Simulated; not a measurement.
# Zr4B2S2, r2SCAN: a self-consistent calculation at fixed positions

Program: an electronic-structure code (development build), plane waves with its own PAW datasets. The cell is a known structure type with other elements put in, then strained and with its atoms displaced. It was generated, and needn't be a real material.

## Input

Lengths are in Å, energies in eV and positions fractional. Keys for the starting density, mixing and convergence are left out.

```yaml
crystal:
  lattice:
    - [1.66222, 2.862949, 0.019376]
    - [-1.658394, 2.86074, 0.01494]
    - [0.015819, 0.070649, 11.914069]
  atoms:
    - { symbol: Zr, position: [0.309699, 0.446797, 0.104574] }
    - { symbol: Zr, position: [0.647369, 0.650827, 0.585028] }
    - { symbol: Zr, position: [0.445039, 0.263908, 0.392851] }
    - { symbol: Zr, position: [0.68869, 0.610682, 0.889223] }
    - { symbol: B, position: [0.940553, 0.058835, 0.996973] }
    - { symbol: B, position: [0.02926, 0.964427, 0.504214] }
    - { symbol: S, position: [0.701982, 0.535642, 0.247215] }
    - { symbol: S, position: [0.351158, 0.28611, 0.76346] }
kpoints:
  mp_grid: { grid: [6, 6, 2], shift: [0.5, 0.5, 0.5] }
magnetization:
  spin_polarized: false
scf:
  occupations: { method: fermi_dirac }
  lower_state_search: "off"
hamiltonian:
  pseudopotentials: { kind: paw }
  xc: r2scan
basis:
  ecutwfc: 500
```

## Result

- Free energy: -18910.1773 eV per cell, -2363.7722 eV per atom (its zero depends on the PAW datasets)
- Energy extrapolated to zero smearing: -18910.1275 eV per cell
- Valence electrons: 66
- k-points at the start of the run: 36
- Spin: not polarised

Electrons near each atom are the smooth valence density's integral over a sphere (radii in Å: Zr 1.40, B 1.15, S 1.32). The spheres may overlap, only waves up to 11 Å⁻¹ are summed, and the values aren't ionic charges.

| Atom | Electrons |
|---|---|
| Zr 1 | 10.60 |
| Zr 2 | 10.61 |
| Zr 3 | 10.59 |
| Zr 4 | 10.65 |
| B 5 | 3.34 |
| B 6 | 3.57 |
| S 7 | 5.91 |
| S 8 | 5.75 |

Long-wave Fourier components of the smooth valence density, as its integral over the cell times exp(-iG·r), in electrons:

| h k l | d, Å | Re | Im |
|---|---|---|---|
| 0 0 1 | 11.913 | -0.38 | -0.83 |
| 0 0 2 | 5.957 | 6.76 | 1.78 |
| 0 0 3 | 3.971 | -4.54 | 0.73 |
| 0 0 4 | 2.978 | -10.8 | -4.11 |
| 1 0 0 | 2.874 | -12.4 | 3.26 |
| 0 1 0 | 2.871 | -13.8 | -1.38 |
| 1 1 0 | 2.862 | -3.04 | -0.18 |
| 1 0 1 | 2.799 | -2.16 | -0.91 |
| 0 1 1 | 2.793 | -10.6 | 1.75 |
| 1 1 1 | 2.790 | 9.73 | -2.09 |
| 1 0 -1 | 2.788 | 9.06 | -2.66 |
| 0 1 -1 | 2.788 | 1.84 | -0.34 |
| 1 1 -1 | 2.775 | -7.20 | 3.57 |
| 1 0 2 | 2.597 | -2.74 | -1.19 |

This state isn't known to be the ground state.
